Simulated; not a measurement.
# Tl4Lu2Pd2, PBE: a self-consistent calculation at fixed positions

Program: an electronic-structure code (development build), plane waves with its own PAW datasets. The cell is a known structure type with other elements put in, then strained and with its atoms displaced. It was generated, and needn't be a real material.

## Input

Lengths are in Å, energies in eV and positions fractional. Keys for the starting density, mixing and convergence are left out.

```yaml
crystal:
  lattice:
    - [4.476154, 0.012294, 0.039782]
    - [2.222673, -5.629681, 0.096365]
    - [-0.066399, 0.101874, -7.539447]
  atoms:
    - { symbol: Tl, position: [0.15814, 0.706578, 0.93389] }
    - { symbol: Tl, position: [0.891077, 0.28497, 0.456047] }
    - { symbol: Tl, position: [0.784949, 0.335649, 0.047935] }
    - { symbol: Tl, position: [0.117677, 0.666989, 0.522027] }
    - { symbol: Lu, position: [0.386007, 0.187217, 0.796376] }
    - { symbol: Lu, position: [0.579871, 0.847744, 0.257901] }
    - { symbol: Pd, position: [0.706825, 0.644154, 0.754111] }
    - { symbol: Pd, position: [0.311869, 0.401939, 0.27453] }
kpoints:
  mp_grid: { grid: [4, 3, 3], shift: [0.5, 0.0, 0.5] }
magnetization:
  spin_polarized: false
scf:
  occupations: { method: fermi_dirac }
  lower_state_search: "off"
hamiltonian:
  pseudopotentials: { kind: paw }
  xc: pbe
basis:
  ecutwfc: 420
```

## Result

- Free energy: -89187.1910 eV per cell, -11148.3989 eV per atom (its zero depends on the PAW datasets)
- Energy extrapolated to zero smearing: -89187.1337 eV per cell
- Valence electrons: 138
- k-points at the start of the run: 18
- Spin: not polarised

Electrons near each atom are the smooth valence density's integral over a sphere (radii in Å: Tl 1.40, Lu 1.40, Pd 1.40). The spheres may overlap, only waves up to 11 Å⁻¹ are summed, and the values aren't ionic charges.

| Atom | Electrons |
|---|---|
| Tl 1 | 11.47 |
| Tl 2 | 11.42 |
| Tl 3 | 11.48 |
| Tl 4 | 11.60 |
| Lu 5 | 22.72 |
| Lu 6 | 22.68 |
| Pd 7 | 17.41 |
| Pd 8 | 17.54 |

Long-wave Fourier components of the smooth valence density, as its integral over the cell times exp(-iG·r), in electrons:

| h k l | d, Å | Re | Im |
|---|---|---|---|
| 0 0 1 | 7.537 | 2.42 | -1.06 |
| 0 1 0 | 5.634 | -17.6 | 0.92 |
| 0 1 -1 | 4.572 | -2.02 | -2.23 |
| 0 1 1 | 4.455 | 7.99 | -4.45 |
| 1 0 0 | 4.168 | -20.9 | -2.07 |
| 1 1 0 | 4.151 | -28.7 | 3.84 |
| 0 0 2 | 3.768 | -33.3 | 20.9 |
| 1 1 -1 | 3.678 | 1.71 | 4.51 |
| 1 0 -1 | 3.657 | -12.3 | -4.66 |
| 1 0 1 | 3.637 | -5.68 | 4.76 |
| 1 1 1 | 3.596 | 1.54 | -4.60 |
| 0 1 -2 | 3.172 | -13.9 | -6.18 |
| 0 1 2 | 3.094 | -1.96 | -1.89 |
| 1 -1 0 | 2.885 | -0.68 | 0.51 |

This state isn't known to be the ground state.
